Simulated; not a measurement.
# S8Cr5K, a composed functional: a self-consistent calculation at fixed positions

Program: an electronic-structure code (development build), plane waves with its own PAW datasets. The cell is a slab in vacuum. It was generated, and needn't be a real material.

## Input

Lengths are in Å, energies in eV and positions fractional. Keys for the starting density, mixing and convergence are left out.

```yaml
crystal:
  lattice:
    - [8.294948, 0.0, 0.0]
    - [-2.134395, 9.774014, 0.0]
    - [0.0, 0.0, 11.505417]
  atoms:
    - { symbol: S, position: [0.223266, 0.961309, 0.161063] }
    - { symbol: S, position: [0.846647, 0.177836, 0.041328] }
    - { symbol: S, position: [0.848631, 0.559737, 0.009357] }
    - { symbol: S, position: [0.204016, 0.612744, 0.14947] }
    - { symbol: Cr, position: [0.003316, 0.069971, 0.109159], spin: 3.0 }
    - { symbol: Cr, position: [0.016066, 0.42388, 0.121301], spin: 3.0 }
    - { symbol: Cr, position: [0.032639, 0.729774, 0.079367], spin: 3.0 }
    - { symbol: Cr, position: [0.344751, 0.443059, 0.056051], spin: 3.0 }
    - { symbol: Cr, position: [0.666363, 0.663708, 0.128554], spin: 3.0 }
    - { symbol: S, position: [0.894661, 0.882419, 0.022216] }
    - { symbol: S, position: [0.200111, 0.280873, 0.157225] }
    - { symbol: S, position: [0.562918, 0.815916, 0.222364] }
    - { symbol: S, position: [0.524813, 0.525964, 0.242366] }
    - { symbol: K, position: [0.551434, 0.181848, 0.235848] }
kpoints:
  mp_grid: { grid: [3, 2, 1], shift: [0.0, 0.0, 0.0] }
magnetization:
  spin_polarized: true
scf:
  occupations: { method: gaussian, width: 0.1484 }
hamiltonian:
  pseudopotentials: { kind: paw }
  xc: { exchange: b88, correlation: none }
basis:
  ecutwfc: 420
```

## Result

- Free energy: -25408.3077 eV per cell, -1814.8791 eV per atom (its zero depends on the PAW datasets)
- Energy extrapolated to zero smearing: -25408.2700 eV per cell
- Valence electrons: 127
- k-points at the start of the run: 4
- Spin: collinear
- Total spin moment of the cell: about 15.0 μB

Electrons near each atom are the smooth valence density's integral over a sphere (radii in Å: S 1.32, Cr 1.40, K 1.40). The spheres may overlap, only waves up to 11 Å⁻¹ are summed, and the values aren't ionic charges. The spin moments are the program's own, from other spheres that don't overlap.

| Atom | Electrons | Spin moment, μB |
|---|---|---|
| S 1 | 5.17 | -0.30 |
| S 2 | 5.42 | -0.17 |
| S 3 | 5.40 | -0.15 |
| S 4 | 5.49 | -0.19 |
| Cr 5 | 13.72 | 2.29 |
| Cr 6 | 13.24 | 3.03 |
| Cr 7 | 13.58 | 2.67 |
| Cr 8 | 13.15 | 3.18 |
| Cr 9 | 13.50 | 2.51 |
| S 10 | 5.46 | -0.22 |
| S 11 | 5.50 | -0.13 |
| S 12 | 5.12 | -0.50 |
| S 13 | 5.32 | -0.29 |
| K 14 | 7.78 | 0.00 |

Long-wave Fourier components of the smooth valence density, as its integral over the cell times exp(-iG·r), in electrons:

| h k l | d, Å | Re | Im |
|---|---|---|---|
| 0 0 1 | 11.505 | 82.4 | -75.1 |
| 0 1 0 | 9.774 | -18.9 | 7.10 |
| 1 0 0 | 8.104 | 21.7 | -1.85 |
| 0 1 1 | 7.449 | -12.5 | 15.8 |
| 0 1 -1 | 7.449 | -17.4 | -2.14 |
| 1 -1 0 | 7.017 | 20.9 | 6.10 |
| 1 0 1 | 6.625 | 25.3 | -5.12 |
| 1 0 -1 | 6.625 | 32.6 | 1.48 |
| 1 -1 1 | 5.991 | 21.2 | -5.67 |
| 1 -1 -1 | 5.991 | 11.4 | 15.0 |
| 0 0 2 | 5.753 | 9.94 | -75.7 |
| 1 1 0 | 5.672 | -1.60 | 6.37 |
| 1 1 1 | 5.088 | -2.12 | 10.9 |
| 1 1 -1 | 5.088 | 2.29 | 4.99 |

This state isn't known to be the ground state.
